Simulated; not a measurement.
# K4Mo2P4, r2SCAN +U: a self-consistent calculation at fixed positions

Program: an electronic-structure code (development build), plane waves with its own PAW datasets. The cell is a known structure type with other elements put in, at an estimated volume. It was generated, and needn't be a real material.

## Input

Lengths are in Å, energies in eV and positions fractional. Keys for the starting density, mixing and convergence are left out.

```yaml
crystal:
  lattice:
    - [6.47111, 0.0, 0.0]
    - [3.235555, -6.867629, 0.0]
    - [0.0, 0.0, -5.680084]
  atoms:
    - { symbol: K, position: [0.78674, 0.42652, 0.75] }
    - { symbol: K, position: [0.21326, 0.57348, 0.25] }
    - { symbol: K, position: [0.41364, 0.17272, 0.75] }
    - { symbol: K, position: [0.58636, 0.82728, 0.25] }
    - { symbol: Mo, position: [0.0, 0.0, 0.0] }
    - { symbol: Mo, position: [0.0, 0.0, 0.5] }
    - { symbol: P, position: [0.27219, 0.79576, 0.75] }
    - { symbol: P, position: [0.72781, 0.20424, 0.25] }
    - { symbol: P, position: [0.06795, 0.20424, 0.25] }
    - { symbol: P, position: [0.93205, 0.79576, 0.75] }
kpoints:
  mp_grid: { grid: [3, 3, 3], shift: [0.0, 0.0, 0.5] }
magnetization:
  spin_polarized: false
scf:
  occupations: { method: fermi_dirac, width: 0.0212 }
  lower_state_search: "off"
hamiltonian:
  pseudopotentials: { kind: paw }
  xc: r2scan
  hubbard:
    projectors: all-electron-ortho-atomic
    sites: [{ species: Mo, l: d, u_eff: 0.56 }]
basis:
  ecutwfc: 500
```

## Result

- Free energy: -19140.8386 eV per cell, -1914.0839 eV per atom (its zero depends on the PAW datasets)
- Energy extrapolated to zero smearing: -19140.8332 eV per cell
- Valence electrons: 84
- k-points at the start of the run: 8
- Spin: not polarised

Electrons near each atom are the smooth valence density's integral over a sphere (radii in Å: K 1.40, Mo 1.40, P 1.39). The spheres may overlap, only waves up to 11 Å⁻¹ are summed, and the values aren't ionic charges.

| Atom | Electrons |
|---|---|
| K 1 | 7.89 |
| K 2 | 7.89 |
| K 3 | 7.84 |
| K 4 | 7.84 |
| Mo 5 | 13.22 |
| Mo 6 | 13.22 |
| P 7 | 5.05 |
| P 8 | 5.05 |
| P 9 | 5.05 |
| P 10 | 5.05 |

Eigenvalues of the Hubbard occupation matrices (for one spin):

- Mo 5 4d: 0.43 0.44 0.60 0.64 0.71
- Mo 6 4d: 0.43 0.44 0.60 0.64 0.71

Long-wave Fourier components of the smooth valence density, as its integral over the cell times exp(-iG·r), in electrons:

| h k l | d, Å | Re | Im |
|---|---|---|---|
| 0 1 0 | 6.868 | 23.0 | 0.00 |
| 1 0 0 | 5.854 | 20.5 | 0.00 |
| 1 1 0 | 5.854 | 20.5 | 0.00 |
| 0 1 1 | 4.377 | 5.18 | 0.00 |
| 0 1 -1 | 4.377 | -5.18 | 0.00 |
| 1 0 1 | 4.077 | -2.54 | 0.00 |
| 1 0 -1 | 4.077 | 2.54 | 0.00 |
| 1 1 1 | 4.077 | 2.54 | 0.00 |
| 1 1 -1 | 4.077 | -2.54 | 0.00 |
| 1 2 0 | 3.737 | 10.1 | 0.00 |
| 1 -1 0 | 3.737 | 10.1 | 0.00 |
| 0 2 0 | 3.434 | 10.1 | 0.00 |
| 2 1 0 | 3.236 | 33.0 | 0.00 |
| 1 2 1 | 3.122 | -22.0 | 0.00 |

This state isn't known to be the ground state.
